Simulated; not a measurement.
# Li2Co2O8, BLYP: a self-consistent calculation at fixed positions

Program: an electronic-structure code (development build), plane waves with its own PAW datasets. The cell is a known structure type with other elements put in, at an estimated volume. It was generated, and needn't be a real material.

## Input

Lengths are in Å, energies in eV and positions fractional. Keys for the starting density, mixing and convergence are left out.

```yaml
crystal:
  lattice:
    - [5.115101, 0.0, 0.0]
    - [0.0, 4.378524, 0.0]
    - [-2.129946, 0.0, 4.757776]
  atoms:
    - { symbol: Li, position: [0.5, 0.5, 0.0] }
    - { symbol: Li, position: [0.5, 0.0, 0.5] }
    - { symbol: Co, position: [0.0, 0.0, 0.0], spin: 3.0 }
    - { symbol: Co, position: [0.0, 0.5, 0.5], spin: 3.0 }
    - { symbol: O, position: [0.8532, 0.7948, 0.6684] }
    - { symbol: O, position: [0.1468, 0.2948, 0.8316] }
    - { symbol: O, position: [0.1468, 0.2052, 0.3316] }
    - { symbol: O, position: [0.8532, 0.7052, 0.1684] }
    - { symbol: O, position: [0.3246, 0.6853, 0.6213] }
    - { symbol: O, position: [0.6754, 0.1853, 0.8787] }
    - { symbol: O, position: [0.6754, 0.3147, 0.3787] }
    - { symbol: O, position: [0.3246, 0.8147, 0.1213] }
kpoints:
  mp_grid: { grid: [4, 4, 4], shift: [0.5, 0.0, 0.0] }
magnetization:
  spin_polarized: true
scf:
  occupations: { method: fermi_dirac, width: 0.0883 }
hamiltonian:
  pseudopotentials: { kind: paw }
  xc: blyp
basis:
  ecutwfc: 420
```

## Result

- Free energy: -15221.1007 eV per cell, -1268.4251 eV per atom (its zero depends on the PAW datasets)
- Energy extrapolated to zero smearing: -15221.0360 eV per cell
- Valence electrons: 88
- k-points at the start of the run: 24
- Spin: collinear
- Total spin moment of the cell: about 7.9 μB

Electrons near each atom are the smooth valence density's integral over a sphere (radii in Å: Li 1.40, Co 1.39, O 0.95). The spheres may overlap, only waves up to 11 Å⁻¹ are summed, and the values aren't ionic charges. The spin moments are the program's own, from other spheres that don't overlap.

| Atom | Electrons | Spin moment, μB |
|---|---|---|
| Li 1 | 4.58 | 0.01 |
| Li 2 | 4.58 | 0.01 |
| Co 3 | 19.00 | 1.06 |
| Co 4 | 19.00 | 1.06 |
| O 5 | 5.57 | 0.45 |
| O 6 | 5.57 | 0.45 |
| O 7 | 5.57 | 0.45 |
| O 8 | 5.57 | 0.45 |
| O 9 | 5.53 | 0.72 |
| O 10 | 5.53 | 0.72 |
| O 11 | 5.53 | 0.72 |
| O 12 | 5.53 | 0.72 |

Long-wave Fourier components of the smooth valence density, as its integral over the cell times exp(-iG·r), in electrons:

| h k l | d, Å | Re | Im |
|---|---|---|---|
| 1 0 0 | 4.669 | 27.5 | 0.00 |
| 0 1 1 | 3.222 | 24.2 | 0.00 |
| 0 1 -1 | 3.222 | 24.2 | 0.00 |
| 1 1 0 | 3.194 | 0.96 | 0.00 |
| 1 -1 0 | 3.194 | -0.96 | 0.00 |
| 1 1 -1 | 3.080 | 32.8 | 0.00 |
| 1 -1 -1 | 3.080 | 32.8 | 0.00 |
| 1 0 -2 | 2.591 | 17.2 | 0.00 |
| 0 0 2 | 2.379 | 18.1 | 0.00 |
| 1 1 1 | 2.364 | 15.5 | 0.00 |
| 1 -1 1 | 2.364 | 15.5 | 0.00 |
| 2 0 0 | 2.334 | 12.3 | 0.00 |
| 1 1 -2 | 2.230 | 4.86 | 0.00 |
| 1 -1 -2 | 2.230 | -4.86 | 0.00 |

This state isn't known to be the ground state.
